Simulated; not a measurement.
# F2Si4Eu2S2Li2, a composed functional: a self-consistent calculation at fixed positions

Program: an electronic-structure code (development build), plane waves with its own PAW datasets. The cell is a stack of two films. It was generated, and needn't be a real material.

## Input

Lengths are in Å, energies in eV and positions fractional. Keys for the starting density, mixing and convergence are left out.

```yaml
crystal:
  lattice:
    - [4.389914, 0.020794, -0.047027]
    - [2.176948, -3.801365, 0.0014]
    - [-0.177185, -0.108387, 16.764918]
  atoms:
    - { symbol: F, position: [0.720451, 0.281246, 0.427215] }
    - { symbol: F, position: [0.980536, 0.657448, 0.175175] }
    - { symbol: Si, position: [0.695545, 0.30376, 0.181493] }
    - { symbol: Si, position: [0.020665, 0.574312, 0.427391] }
    - { symbol: Eu, position: [0.383841, 0.97611, 0.30694] }
    - { symbol: Eu, position: [0.386428, 0.934501, 0.06601] }
    - { symbol: S, position: [0.05882, 0.485537, 0.646254] }
    - { symbol: S, position: [0.381611, 0.850197, 0.882598] }
    - { symbol: Li, position: [0.428347, 0.746849, 0.505345] }
    - { symbol: Li, position: [0.696862, 0.172095, 0.765686] }
    - { symbol: Si, position: [0.401477, 0.818472, 0.691518] }
    - { symbol: Si, position: [0.703901, 0.248711, 0.952572] }
kpoints:
  mp_grid: { grid: [5, 5, 1], shift: [0.0, 0.0, 0.5] }
magnetization:
  spin_polarized: false
scf:
  occupations: { method: gaussian, width: 0.2174 }
  lower_state_search: standard
hamiltonian:
  pseudopotentials: { kind: paw }
  xc: { exchange: r2scan, correlation: pbe }
basis:
  ecutwfc: 500
```

## Result

- Free energy: -23938.4979 eV per cell, -1994.8748 eV per atom (its zero depends on the PAW datasets)
- Energy extrapolated to zero smearing: -23938.3549 eV per cell
- Valence electrons: 82
- k-points at the start of the run: 13
- Spin: not polarised

Electrons near each atom are the smooth valence density's integral over a sphere (radii in Å: F 0.96, Si 1.40, Eu 1.40, S 1.32, Li 1.40). The spheres may overlap, only waves up to 11 Å⁻¹ are summed, and the values aren't ionic charges.

| Atom | Electrons |
|---|---|
| F 1 | 6.66 |
| F 2 | 6.64 |
| Si 3 | 2.94 |
| Si 4 | 2.91 |
| Eu 5 | 14.57 |
| Eu 6 | 14.62 |
| S 7 | 5.12 |
| S 8 | 5.11 |
| Li 9 | 2.49 |
| Li 10 | 2.37 |
| Si 11 | 2.83 |
| Si 12 | 2.85 |

Long-wave Fourier components of the smooth valence density, as its integral over the cell times exp(-iG·r), in electrons:

| h k l | d, Å | Re | Im |
|---|---|---|---|
| 0 0 1 | 16.761 | 4.87 | -20.4 |
| 0 0 2 | 8.380 | -1.74 | -1.07 |
| 0 0 3 | 5.587 | 8.12 | -9.33 |
| 0 0 4 | 4.190 | -5.82 | -2.79 |
| 1 0 0 | 3.819 | -14.8 | -9.08 |
| 0 1 0 | 3.811 | 15.1 | 7.09 |
| 1 1 0 | 3.788 | -8.67 | -17.4 |
| 1 0 -1 | 3.744 | -1.04 | -11.4 |
| 0 1 1 | 3.727 | 12.9 | -2.12 |
| 0 1 -1 | 3.706 | 6.69 | 17.4 |
| 1 1 -1 | 3.705 | 2.17 | -13.5 |
| 1 0 1 | 3.704 | -9.20 | -1.34 |
| 1 1 1 | 3.686 | -10.1 | 2.77 |
| 1 0 -2 | 3.508 | -0.06 | 10.1 |

This state isn't known to be the ground state.
